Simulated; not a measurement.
# SrCdN3O6, r2SCAN: a self-consistent calculation at fixed positions

Program: an electronic-structure code (development build), plane waves with its own PAW datasets. The cell is a known structure type with other elements put in, at an estimated volume. It was generated, and needn't be a real material.

## Input

Lengths are in Å, energies in eV and positions fractional. Keys for the starting density, mixing and convergence are left out.

```yaml
crystal:
  lattice:
    - [5.28551, 0.0, 0.0]
    - [0.0, 5.28551, 0.0]
    - [0.0, 0.0, 5.28551]
  atoms:
    - { symbol: Sr, position: [0.0, 0.0, 0.0] }
    - { symbol: Cd, position: [0.5, 0.5, 0.5] }
    - { symbol: "N", position: [0.0, 0.5, 0.5] }
    - { symbol: "N", position: [0.5, 0.0, 0.5] }
    - { symbol: "N", position: [0.5, 0.5, 0.0] }
    - { symbol: O, position: [0.0, 0.24, 0.5] }
    - { symbol: O, position: [0.0, 0.76, 0.5] }
    - { symbol: O, position: [0.5, 0.0, 0.24] }
    - { symbol: O, position: [0.5, 0.0, 0.76] }
    - { symbol: O, position: [0.24, 0.5, 0.0] }
    - { symbol: O, position: [0.76, 0.5, 0.0] }
kpoints:
  mp_grid: { grid: [4, 4, 4], shift: [0.0, 0.0, 0.0] }
magnetization:
  spin_polarized: false
scf:
  occupations: { method: fermi_dirac }
  lower_state_search: "off"
hamiltonian:
  pseudopotentials: { kind: paw }
  xc: r2scan
basis:
  ecutwfc: 500
```

## Result

- Free energy: -16367.5167 eV per cell, -1487.9561 eV per atom (its zero depends on the PAW datasets)
- Energy extrapolated to zero smearing: -16367.2781 eV per cell
- Valence electrons: 81
- k-points at the start of the run: 11
- Spin: not polarised

Electrons near each atom are the smooth valence density's integral over a sphere (radii in Å: Sr 1.40, Cd 1.40, N 1.02, O 0.95). The spheres may overlap, only waves up to 11 Å⁻¹ are summed, and the values aren't ionic charges.

| Atom | Electrons |
|---|---|
| Sr 1 | 7.87 |
| Cd 2 | 18.54 |
| N 3 | 5.26 |
| N 4 | 5.26 |
| N 5 | 5.26 |
| O 6 | 5.66 |
| O 7 | 5.66 |
| O 8 | 5.66 |
| O 9 | 5.66 |
| O 10 | 5.66 |
| O 11 | 5.66 |

Long-wave Fourier components of the smooth valence density, as its integral over the cell times exp(-iG·r), in electrons:

| h k l | d, Å | Re | Im |
|---|---|---|---|
| 0 0 1 | 5.285 | -13.6 | 0.00 |
| 0 1 0 | 5.285 | -13.6 | 0.00 |
| 1 0 0 | 5.285 | -13.6 | 0.00 |
| 0 1 1 | 3.737 | 7.48 | 0.00 |
| 0 1 -1 | 3.737 | 7.48 | 0.00 |
| 1 0 1 | 3.737 | 7.48 | 0.00 |
| 1 0 -1 | 3.737 | 7.48 | 0.00 |
| 1 1 0 | 3.737 | 7.48 | 0.00 |
| 1 -1 0 | 3.737 | 7.48 | 0.00 |
| 1 1 1 | 3.052 | -1.16 | 0.00 |
| 1 1 -1 | 3.052 | -1.16 | 0.00 |
| 1 -1 1 | 3.052 | -1.16 | 0.00 |
| 1 -1 -1 | 3.052 | -1.16 | 0.00 |
| 0 0 2 | 2.643 | 32.2 | 0.00 |

This state isn't known to be the ground state.
